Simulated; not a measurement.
# Sr2F2Cl2, PBE: a self-consistent calculation at fixed positions

Program: an electronic-structure code (development build), plane waves with its own PAW datasets. The cell is strained, with displaced atoms. It was generated, and needn't be a real material.

## Input

Lengths are in Å, energies in eV and positions fractional. Keys for the starting density, mixing and convergence are left out.

```yaml
crystal:
  lattice:
    - [4.224959, 0.003064, 0.025999]
    - [0.003064, 4.152324, -0.009993]
    - [0.043844, -0.016852, 6.996979]
  atoms:
    - { symbol: Sr, position: [0.186387, 0.241524, 0.203437] }
    - { symbol: Sr, position: [0.743591, 0.797355, 0.843821] }
    - { symbol: F, position: [0.744407, 0.275332, 0.974459] }
    - { symbol: F, position: [0.245754, 0.783783, 0.008836] }
    - { symbol: Cl, position: [0.247407, 0.222561, 0.629062] }
    - { symbol: Cl, position: [0.760233, 0.724363, 0.335013] }
kpoints:
  mp_grid: { grid: [4, 4, 3], shift: [0.0, 0.5, 0.5] }
magnetization:
  spin_polarized: false
scf:
  occupations: { method: fermi_dirac }
  lower_state_search: "off"
hamiltonian:
  pseudopotentials: { kind: paw }
  xc: pbe
basis:
  ecutwfc: 420
```

## Result

- Free energy: -10877.4563 eV per cell, -1812.9094 eV per atom (its zero depends on the PAW datasets)
- Energy extrapolated to zero smearing: -10877.4563 eV per cell
- Valence electrons: 48
- k-points at the start of the run: 24
- Spin: not polarised

Electrons near each atom are the smooth valence density's integral over a sphere (radii in Å: Sr 1.40, F 0.96, Cl 1.28). The spheres may overlap, only waves up to 11 Å⁻¹ are summed, and the values aren't ionic charges.

| Atom | Electrons |
|---|---|
| Sr 1 | 8.04 |
| Sr 2 | 8.13 |
| F 3 | 6.76 |
| F 4 | 6.75 |
| Cl 5 | 6.23 |
| Cl 6 | 6.26 |

Long-wave Fourier components of the smooth valence density, as its integral over the cell times exp(-iG·r), in electrons:

| h k l | d, Å | Re | Im |
|---|---|---|---|
| 0 0 1 | 6.997 | 12.9 | -1.14 |
| 1 0 0 | 4.225 | 2.61 | 0.48 |
| 0 1 0 | 4.152 | 2.58 | -0.31 |
| 1 0 1 | 3.637 | -3.62 | -0.14 |
| 1 0 -1 | 3.597 | 4.12 | 4.94 |
| 0 1 -1 | 3.578 | 2.73 | 0.15 |
| 0 1 1 | 3.563 | -0.41 | 4.21 |
| 0 0 2 | 3.498 | 2.61 | 2.71 |
| 1 1 0 | 2.964 | -4.61 | -3.54 |
| 1 -1 0 | 2.959 | 4.73 | -0.63 |
| 1 -1 1 | 2.737 | -10.4 | -1.81 |
| 1 1 1 | 2.734 | 8.20 | 0.23 |
| 1 1 -1 | 2.724 | 12.9 | -2.27 |
| 1 -1 -1 | 2.714 | -10.4 | 0.99 |

This state isn't known to be the ground state.
